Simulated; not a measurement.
# Ni4Si2O8, a composed functional: a self-consistent calculation at fixed positions

Program: an electronic-structure code (development build), plane waves with its own PAW datasets. The cell matches entry 9005820 of the Crystallography Open Database, at 1.049 times its volume per atom.

## Input

Lengths are in Å, energies in eV and positions fractional. Keys for the starting density, mixing and convergence are left out.

```yaml
crystal:
  lattice:
    - [0.0, 4.10889569, 4.10889569]
    - [4.10889569, 0.0, 4.10889569]
    - [4.10889569, 4.10889569, 0.0]
  atoms:
    - { symbol: Ni, position: [0.625, 0.625, 0.625] }
    - { symbol: Ni, position: [0.125, 0.625, 0.625] }
    - { symbol: Ni, position: [0.625, 0.625, 0.125] }
    - { symbol: Ni, position: [0.625, 0.125, 0.625] }
    - { symbol: Si, position: [0.0, 0.0, 0.0] }
    - { symbol: Si, position: [0.25, 0.25, 0.25] }
    - { symbol: O, position: [0.3685, 0.3685, 0.3685] }
    - { symbol: O, position: [0.3555, 0.8815, 0.8815] }
    - { symbol: O, position: [0.3685, 0.3685, 0.8945] }
    - { symbol: O, position: [0.8815, 0.3555, 0.8815] }
    - { symbol: O, position: [0.8945, 0.3685, 0.3685] }
    - { symbol: O, position: [0.8815, 0.8815, 0.8815] }
    - { symbol: O, position: [0.3685, 0.8945, 0.3685] }
    - { symbol: O, position: [0.8815, 0.8815, 0.3555] }
kpoints:
  mp_grid: { grid: [4, 4, 4], shift: [0.0, 0.0, 0.0] }
magnetization:
  spin_polarized: true
scf:
  occupations: { method: fermi_dirac }
hamiltonian:
  pseudopotentials: { kind: paw }
  xc: { exchange: { slater: 0.75, rpbe: 0.25 }, correlation: lyp }
total_charge: -1
basis:
  ecutwfc: 420
```

## Result

- Free energy: -28706.0162 eV per cell, -2050.4297 eV per atom (its zero depends on the PAW datasets)
- Energy extrapolated to zero smearing: -28705.9203 eV per cell
- Valence electrons: 129
- k-points at the start of the run: 36 (the crystal's symmetry wasn't imposed)
- Spin: collinear
- Total spin moment of the cell: about 7.0 μB

Electrons near each atom are the smooth valence density's integral over a sphere (radii in Å: Ni 1.38, Si 1.40, O 0.95). The spheres may overlap, only waves up to 11 Å⁻¹ are summed, and the values aren't ionic charges. The spin moments are the program's own, from other spheres that don't overlap.

| Atom | Electrons | Spin moment, μB |
|---|---|---|
| Ni 1 | 17.66 | 1.40 |
| Ni 2 | 17.66 | 1.40 |
| Ni 3 | 17.65 | 1.40 |
| Ni 4 | 17.66 | 1.40 |
| Si 5 | 6.34 | 0.01 |
| Si 6 | 6.34 | 0.01 |
| O 7 | 5.76 | 0.14 |
| O 8 | 5.76 | 0.14 |
| O 9 | 5.76 | 0.14 |
| O 10 | 5.76 | 0.14 |
| O 11 | 5.76 | 0.14 |
| O 12 | 5.76 | 0.14 |
| O 13 | 5.76 | 0.14 |
| O 14 | 5.76 | 0.14 |

Long-wave Fourier components of the smooth valence density, as its integral over the cell times exp(-iG·r), in electrons:

| h k l | d, Å | Re | Im |
|---|---|---|---|
| 0 0 1 | 4.745 | -18.3 | 18.3 |
| 0 1 0 | 4.745 | -18.3 | 18.3 |
| 1 0 0 | 4.745 | -18.3 | 18.3 |
| 1 1 1 | 4.745 | -18.3 | -18.3 |
| 1 2 1 | 2.905 | 1.84 | 0.00 |
| 2 1 1 | 2.905 | 1.84 | 0.00 |
| 0 1 -1 | 2.905 | 1.84 | 0.00 |
| 1 0 -1 | 2.905 | 1.84 | 0.00 |
| 1 1 2 | 2.905 | 1.84 | 0.00 |
| 1 -1 0 | 2.905 | 1.84 | 0.00 |
| 0 1 2 | 2.478 | 18.2 | 18.2 |
| 0 2 1 | 2.478 | 18.2 | 18.2 |
| 1 0 2 | 2.478 | 18.2 | 18.2 |
| 1 1 -1 | 2.478 | 18.2 | -18.2 |

This state isn't known to be the ground state.
